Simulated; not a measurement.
# Sr3OTi, HSE06: a self-consistent calculation at fixed positions

Program: an electronic-structure code (development build), plane waves with its own PAW datasets. The cell is a known structure type with other elements put in, at an estimated volume. It was generated, and needn't be a real material.

## Input

Lengths are in Å, energies in eV and positions fractional. Keys for the starting density, mixing and convergence are left out.

```yaml
crystal:
  lattice:
    - [5.021152, 0.0, 0.0]
    - [0.0, 5.021152, 0.0]
    - [0.0, 0.0, 5.021152]
  atoms:
    - { symbol: Sr, position: [0.0, 0.5, 0.5] }
    - { symbol: Sr, position: [0.5, 0.0, 0.5] }
    - { symbol: Sr, position: [0.5, 0.5, 0.0] }
    - { symbol: O, position: [0.5, 0.5, 0.5] }
    - { symbol: Ti, position: [0.0, 0.0, 0.0], spin: 1.0 }
kpoints:
  mp_grid: { grid: [2, 2, 2], shift: [0, 0, 0] }
magnetization:
  spin_polarized: true
scf:
  occupations: { method: fermi_dirac }
hamiltonian:
  pseudopotentials: { kind: paw }
  xc: hse06
basis:
  ecutwfc: 420
```

## Result

The hybrid ran on the mesh above. Its free energy and density were then corrected to a 4×4×4 mesh, by adding the change that a PBE run showed between the two meshes.

- Free energy: -13707.3845 eV per cell, -2741.4769 eV per atom (its zero depends on the PAW datasets)
- Valence electrons: 48
- k-points at the start of the run: 4
- Spin: collinear
- Total spin moment of the cell: about 3.8 μB

Electrons near each atom are the smooth valence density's integral over a sphere (radii in Å: Sr 1.40, O 0.95, Ti 1.40). The spheres may overlap, only waves up to 11 Å⁻¹ are summed, and the values aren't ionic charges. The spin moments are the program's own, from other spheres that don't overlap.

| Atom | Electrons | Spin moment, μB |
|---|---|---|
| Sr 1 | 8.14 | 0.03 |
| Sr 2 | 8.14 | 0.03 |
| Sr 3 | 8.14 | 0.03 |
| O 4 | 5.70 | 0.02 |
| Ti 5 | 10.67 | 2.34 |

Long-wave Fourier components of the smooth valence density, as its integral over the cell times exp(-iG·r), in electrons:

| h k l | d, Å | Re | Im |
|---|---|---|---|
| 0 0 1 | 5.021 | -2.88 | 0.00 |
| 0 1 0 | 5.021 | -2.88 | 0.00 |
| 1 0 0 | 5.021 | -2.88 | 0.00 |
| 0 1 1 | 3.550 | 7.73 | 0.00 |
| 0 1 -1 | 3.550 | 7.73 | 0.00 |
| 1 0 1 | 3.550 | 7.73 | 0.00 |
| 1 0 -1 | 3.550 | 7.73 | 0.00 |
| 1 1 0 | 3.550 | 7.73 | 0.00 |
| 1 -1 0 | 3.550 | 7.73 | 0.00 |
| 1 1 1 | 2.899 | 15.8 | 0.00 |
| 1 1 -1 | 2.899 | 15.8 | 0.00 |
| 1 -1 1 | 2.899 | 15.8 | 0.00 |
| 1 -1 -1 | 2.899 | 15.8 | 0.00 |
| 0 0 2 | 2.511 | 21.3 | 0.00 |

This state isn't known to be the ground state. A hybrid can settle in a wrong state on a partly filled d or f shell, so these values are doubtful.
